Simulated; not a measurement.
# I6Si2, PBEsol: a self-consistent calculation at fixed positions

Program: an electronic-structure code (development build), plane waves with its own PAW datasets. The cell is strained, with displaced atoms. It was generated, and needn't be a real material.

## Input

Lengths are in Å, energies in eV and positions fractional. Keys for the starting density, mixing and convergence are left out.

```yaml
crystal:
  lattice:
    - [7.308206, 0.013867, -0.038395]
    - [-3.642094, 6.21084, -0.037447]
    - [-3.689896, 1.997863, 7.393623]
  atoms:
    - { symbol: I, position: [0.407431, 0.226107, 0.264835] }
    - { symbol: I, position: [0.786334, 0.923431, 0.271448] }
    - { symbol: I, position: [0.067398, 0.635373, 0.228329] }
    - { symbol: I, position: [0.605439, 0.786552, 0.757697] }
    - { symbol: I, position: [0.204789, 0.071039, 0.759475] }
    - { symbol: I, position: [0.95882, 0.382021, 0.767629] }
    - { symbol: Si, position: [0.067686, 0.936333, 0.149914] }
    - { symbol: Si, position: [0.941953, 0.065487, 0.847265] }
kpoints:
  mp_grid: { grid: [3, 3, 3], shift: [0.0, 0.0, 0.5] }
magnetization:
  spin_polarized: false
scf:
  occupations: { method: methfessel_paxton, width: 0.0489 }
  lower_state_search: "off"
hamiltonian:
  pseudopotentials: { kind: paw }
  xc: pbesol
basis:
  ecutwfc: 420
```

## Result

- Free energy: -45835.1277 eV per cell, -5729.3910 eV per atom (its zero depends on the PAW datasets)
- Energy extrapolated to zero smearing: -45835.1277 eV per cell
- Valence electrons: 110
- k-points at the start of the run: 14
- Spin: not polarised

Electrons near each atom are the smooth valence density's integral over a sphere (radii in Å: I 1.40, Si 1.40). The spheres may overlap, only waves up to 11 Å⁻¹ are summed, and the values aren't ionic charges.

| Atom | Electrons |
|---|---|
| I 1 | 15.15 |
| I 2 | 15.08 |
| I 3 | 15.46 |
| I 4 | 15.21 |
| I 5 | 15.21 |
| I 6 | 15.41 |
| Si 7 | 4.31 |
| Si 8 | 4.52 |

Long-wave Fourier components of the smooth valence density, as its integral over the cell times exp(-iG·r), in electrons:

| h k l | d, Å | Re | Im |
|---|---|---|---|
| 0 0 1 | 7.392 | 5.70 | 0.18 |
| 1 -1 -1 | 6.051 | 18.7 | -1.13 |
| 1 0 0 | 6.040 | 16.3 | -1.19 |
| 0 1 0 | 6.015 | 16.7 | 1.30 |
| 1 0 -1 | 5.528 | 6.63 | -4.39 |
| 1 -1 0 | 5.471 | 9.03 | 0.84 |
| 0 1 1 | 5.381 | 5.95 | 1.37 |
| 0 1 -1 | 4.176 | -6.63 | 0.74 |
| 1 -1 -2 | 4.159 | 0.04 | -6.18 |
| 1 0 1 | 4.128 | 5.35 | 0.32 |
| 0 0 2 | 3.696 | -70.2 | 7.28 |
| 1 0 -2 | 3.660 | -5.02 | 2.92 |
| 2 -1 -1 | 3.654 | -26.9 | -3.12 |
| 1 -1 1 | 3.625 | -17.8 | 0.29 |

This state isn't known to be the ground state.
